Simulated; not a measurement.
# Nd2Co2SiC, r2SCAN: a self-consistent calculation at fixed positions

Program: an electronic-structure code (development build), plane waves with its own PAW datasets. The cell is disordered. It was generated, and needn't be a real material.

## Input

Lengths are in Å, energies in eV and positions fractional. Keys for the starting density, mixing and convergence are left out.

```yaml
crystal:
  lattice:
    - [5.131223, -0.186157, 0.266125]
    - [0.086254, 4.802845, -0.152188]
    - [0.495512, 0.710628, 4.430804]
  atoms:
    - { symbol: Nd, position: [0.917976, 0.422517, 0.722246] }
    - { symbol: Nd, position: [0.195723, 0.014545, 0.202749] }
    - { symbol: Co, position: [0.406804, 0.622398, 0.838109] }
    - { symbol: Co, position: [0.422222, 0.494457, 0.355636] }
    - { symbol: Si, position: [0.526149, 0.074721, 0.61204] }
    - { symbol: C, position: [0.766649, 0.738873, 0.294153] }
kpoints:
  mp_grid: { grid: [4, 4, 4], shift: [0.0, 0.5, 0.5] }
magnetization:
  spin_polarized: false
scf:
  occupations: { method: cold, width: 0.2878 }
hamiltonian:
  pseudopotentials: { kind: paw }
  xc: r2scan
basis:
  ecutwfc: 500
```

## Result

- Free energy: -25835.9281 eV per cell, -4305.9880 eV per atom (its zero depends on the PAW datasets)
- Energy extrapolated to zero smearing: -25835.8562 eV per cell
- Valence electrons: 70
- k-points at the start of the run: 32
- Spin: not polarised

Electrons near each atom are the smooth valence density's integral over a sphere (radii in Å: Nd 1.40, Co 1.39, Si 1.40, C 1.06). The spheres may overlap, only waves up to 11 Å⁻¹ are summed, and the values aren't ionic charges.

| Atom | Electrons |
|---|---|
| Nd 1 | 11.65 |
| Nd 2 | 11.70 |
| Co 3 | 16.80 |
| Co 4 | 17.02 |
| Si 5 | 3.51 |
| C 6 | 3.42 |

Long-wave Fourier components of the smooth valence density, as its integral over the cell times exp(-iG·r), in electrons:

| h k l | d, Å | Re | Im |
|---|---|---|---|
| 1 0 0 | 5.075 | -15.9 | -16.5 |
| 0 1 0 | 4.763 | -22.7 | 6.51 |
| 0 0 1 | 4.421 | -2.80 | -0.41 |
| 1 0 1 | 3.631 | -5.18 | -1.18 |
| 1 -1 0 | 3.545 | 11.7 | 10.9 |
| 0 1 1 | 3.479 | 3.30 | -5.07 |
| 1 1 0 | 3.405 | 18.7 | -8.22 |
| 1 0 -1 | 3.099 | 7.69 | -5.67 |
| 0 1 -1 | 3.045 | 8.07 | 14.2 |
| 1 1 1 | 3.006 | 8.24 | -7.82 |
| 1 -1 1 | 2.782 | -14.7 | -15.3 |
| 1 -1 -1 | 2.750 | 7.41 | 18.8 |
| 2 0 0 | 2.538 | 7.97 | 21.5 |
| 1 1 -1 | 2.468 | -4.30 | -4.92 |

This state isn't known to be the ground state.
